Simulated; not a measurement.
# H3F2, PBEsol: a self-consistent calculation at fixed positions

Program: an electronic-structure code (development build), plane waves with its own PAW datasets. The cell is a crystal's, with a point defect. It was generated, and needn't be a real material.

## Input

Lengths are in Å, energies in eV and positions fractional. Keys for the starting density, mixing and convergence are left out.

```yaml
crystal:
  lattice:
    - [-2.214326, 4.329188, 2.340177]
    - [2.186843, -0.010091, 2.332878]
    - [2.126469, 2.095524, 0.050283]
  atoms:
    - { symbol: H, position: [0.126865, 0.404621, 0.210949] }
    - { symbol: H, position: [0.37023, 0.135002, 0.731412] }
    - { symbol: H, position: [0.881402, 0.674207, 0.722238] }
    - { symbol: F, position: [0.992816, 0.001262, 0.016328] }
    - { symbol: F, position: [0.495643, 0.485916, 0.018506] }
kpoints:
  mp_grid: { grid: [4, 6, 7], shift: [0.5, 0.0, 0.5] }
magnetization:
  spin_polarized: false
scf:
  occupations: { method: fermi_dirac, width: 0.0115 }
  lower_state_search: "off"
hamiltonian:
  pseudopotentials: { kind: paw }
  xc: pbesol
basis:
  ecutwfc: 420
```

## Result

- Free energy: -1641.1123 eV per cell, -328.2225 eV per atom (its zero depends on the PAW datasets)
- Energy extrapolated to zero smearing: -1641.1120 eV per cell
- Valence electrons: 17
- k-points at the start of the run: 84
- Spin: not polarised

Electrons near each atom are the smooth valence density's integral over a sphere (radii in Å: H 0.66, F 0.96). The spheres may overlap, only waves up to 11 Å⁻¹ are summed, and the values aren't ionic charges.

| Atom | Electrons |
|---|---|
| H 1 | 0.36 |
| H 2 | 0.30 |
| H 3 | 0.33 |
| F 4 | 6.53 |
| F 5 | 6.51 |

Long-wave Fourier components of the smooth valence density, as its integral over the cell times exp(-iG·r), in electrons:

| h k l | d, Å | Re | Im |
|---|---|---|---|
| 1 0 0 | 5.142 | 0.51 | -0.42 |
| 0 1 0 | 2.752 | -0.28 | -0.66 |
| 0 1 1 | 2.614 | -0.39 | -0.12 |
| 2 0 0 | 2.571 | 9.76 | 1.00 |
| 1 -1 0 | 2.565 | 9.82 | -0.33 |
| 1 0 1 | 2.546 | -0.20 | -0.14 |
| 1 1 1 | 2.544 | 9.65 | -0.60 |
| 0 0 1 | 2.470 | 9.45 | -0.77 |
| 1 1 0 | 2.309 | 8.10 | 0.89 |
| 1 -1 -1 | 2.162 | 7.61 | 0.90 |
| 2 0 1 | 2.131 | 7.57 | -0.45 |
| 2 1 1 | 2.049 | 0.12 | -0.10 |
| 2 -1 0 | 2.009 | 0.15 | 0.68 |
| 1 0 -1 | 2.003 | 0.20 | 0.07 |

This state isn't known to be the ground state.
